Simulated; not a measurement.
# Pb2Ti2O6, r2SCAN +U: a self-consistent calculation at fixed positions

Program: an electronic-structure code (development build), plane waves with its own PAW datasets. The cell matches entry 2107522 of the Crystallography Open Database, at 1.018 times its volume per atom.

## Input

Lengths are in Å, energies in eV and positions fractional. Keys for the starting density, mixing and convergence are left out.

```yaml
crystal:
  lattice:
    - [3.92739504, 3.92739504, 0.0]
    - [3.92739504, -3.92739504, 0.0]
    - [0.0, 0.0, 4.16519342]
  atoms:
    - { symbol: Pb, position: [0.0, 0.0, 0.0] }
    - { symbol: Pb, position: [0.5, 0.5, 0.0] }
    - { symbol: Ti, position: [0.0, 0.5, 0.5368] }
    - { symbol: Ti, position: [0.5, 0.0, 0.5368] }
    - { symbol: O, position: [0.0, 0.5, 0.11] }
    - { symbol: O, position: [0.5, 0.0, 0.11] }
    - { symbol: O, position: [0.25, 0.25, 0.609] }
    - { symbol: O, position: [0.75, 0.75, 0.609] }
    - { symbol: O, position: [0.25, 0.75, 0.609] }
    - { symbol: O, position: [0.75, 0.25, 0.609] }
kpoints:
  mp_grid: { grid: [3, 3, 4], shift: [0.5, 0.5, 0.0] }
magnetization:
  spin_polarized: true
scf:
  occupations: { method: methfessel_paxton, width: 0.1201 }
hamiltonian:
  pseudopotentials: { kind: paw }
  xc: r2scan
  hubbard:
    projectors: all-electron-ortho-atomic
    sites: [{ species: Ti, l: d, u_eff: 1.56 }]
basis:
  ecutwfc: 500
```

## Result

- Free energy: -32269.0893 eV per cell, -3226.9089 eV per atom (its zero depends on the PAW datasets)
- Energy extrapolated to zero smearing: -32269.0893 eV per cell
- Valence electrons: 88
- k-points at the start of the run: 9
- Spin: collinear, with every site's spin moment under 0.01 μB

Electrons near each atom are the smooth valence density's integral over a sphere (radii in Å: Pb 1.40, Ti 1.40, O 0.95). The spheres may overlap, only waves up to 11 Å⁻¹ are summed, and the values aren't ionic charges.

| Atom | Electrons |
|---|---|
| Pb 1 | 11.80 |
| Pb 2 | 11.80 |
| Ti 3 | 11.87 |
| Ti 4 | 11.87 |
| O 5 | 5.73 |
| O 6 | 5.73 |
| O 7 | 5.74 |
| O 8 | 5.74 |
| O 9 | 5.74 |
| O 10 | 5.74 |

Long-wave Fourier components of the smooth valence density, as its integral over the cell times exp(-iG·r), in electrons:

| h k l | d, Å | Re | Im |
|---|---|---|---|
| 0 0 1 | 4.165 | -5.92 | 10.5 |
| 1 1 0 | 3.927 | -8.61 | 0.00 |
| 1 -1 0 | 3.927 | -8.61 | 0.00 |
| 1 1 1 | 2.857 | 20.8 | 2.44 |
| 1 1 -1 | 2.857 | 20.8 | -2.44 |
| 1 -1 1 | 2.857 | 20.8 | 2.44 |
| 1 -1 -1 | 2.857 | 20.8 | -2.44 |
| 0 2 0 | 2.777 | 18.5 | 0.00 |
| 2 0 0 | 2.777 | 18.5 | 0.00 |
| 0 2 1 | 2.311 | 16.8 | -11.4 |
| 0 2 -1 | 2.311 | 16.8 | 11.4 |
| 2 0 1 | 2.311 | 16.8 | -11.4 |
| 2 0 -1 | 2.311 | 16.8 | 11.4 |
| 0 0 2 | 2.083 | 21.9 | -23.5 |

This state isn't known to be the ground state.
